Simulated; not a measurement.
# F6CrCs2, a composed functional: a self-consistent calculation at fixed positions

Program: an electronic-structure code (development build), plane waves with its own PAW datasets. The cell matches entry 1541456 of the Crystallography Open Database, at 0.973 times its volume per atom.

## Input

Lengths are in Å, energies in eV and positions fractional. Keys for the starting density, mixing and convergence are left out.

```yaml
crystal:
  lattice:
    - [0.0, 4.469669, 4.469669]
    - [4.469669, 0.0, 4.469669]
    - [4.469669, 4.469669, 0.0]
  atoms:
    - { symbol: F, position: [0.808, 0.192, 0.192] }
    - { symbol: F, position: [0.192, 0.808, 0.192] }
    - { symbol: F, position: [0.192, 0.808, 0.808] }
    - { symbol: F, position: [0.808, 0.192, 0.808] }
    - { symbol: F, position: [0.192, 0.192, 0.808] }
    - { symbol: F, position: [0.808, 0.808, 0.192] }
    - { symbol: Cr, position: [0.0, 0.0, 0.0] }
    - { symbol: Cs, position: [0.25, 0.25, 0.25] }
    - { symbol: Cs, position: [0.75, 0.75, 0.75] }
kpoints:
  mp_grid: { grid: [4, 4, 4], shift: [0.0, 0.0, 0.0] }
magnetization:
  spin_polarized: false
scf:
  occupations: { method: fermi_dirac }
  lower_state_search: "off"
hamiltonian:
  pseudopotentials: { kind: paw }
  xc: { exchange: { b88: 0.84, rpw86: 0.16 }, correlation: lyp }
basis:
  ecutwfc: 420
```

## Result

- Free energy: -19652.9182 eV per cell, -2183.6576 eV per atom (its zero depends on the PAW datasets)
- Energy extrapolated to zero smearing: -19652.7302 eV per cell
- Valence electrons: 74
- k-points at the start of the run: 8
- Spin: not polarised

Electrons near each atom are the smooth valence density's integral over a sphere (radii in Å: F 0.96, Cr 1.40, Cs 1.40). The spheres may overlap, only waves up to 11 Å⁻¹ are summed, and the values aren't ionic charges.

| Atom | Electrons |
|---|---|
| F 1 | 6.78 |
| F 2 | 6.78 |
| F 3 | 6.78 |
| F 4 | 6.78 |
| F 5 | 6.78 |
| F 6 | 6.78 |
| Cr 7 | 17.44 |
| Cs 8 | 6.68 |
| Cs 9 | 6.68 |

Long-wave Fourier components of the smooth valence density, as its integral over the cell times exp(-iG·r), in electrons:

| h k l | d, Å | Re | Im |
|---|---|---|---|
| 0 0 1 | 5.161 | 25.6 | 0.00 |
| 0 1 0 | 5.161 | 25.6 | 0.00 |
| 1 0 0 | 5.161 | 25.6 | 0.00 |
| 1 1 1 | 5.161 | 25.6 | 0.00 |
| 0 1 1 | 4.470 | 16.5 | 0.00 |
| 1 0 1 | 4.470 | 16.5 | 0.00 |
| 1 1 0 | 4.470 | 16.5 | 0.00 |
| 0 1 -1 | 3.160 | 10.5 | 0.00 |
| 1 0 -1 | 3.160 | 10.5 | 0.00 |
| 1 1 2 | 3.160 | 10.5 | 0.00 |
| 1 2 1 | 3.160 | 10.5 | 0.00 |
| 1 -1 0 | 3.160 | 10.5 | 0.00 |
| 2 1 1 | 3.160 | 10.5 | 0.00 |
| 0 1 2 | 2.695 | 6.71 | 0.00 |

This state isn't known to be the ground state.
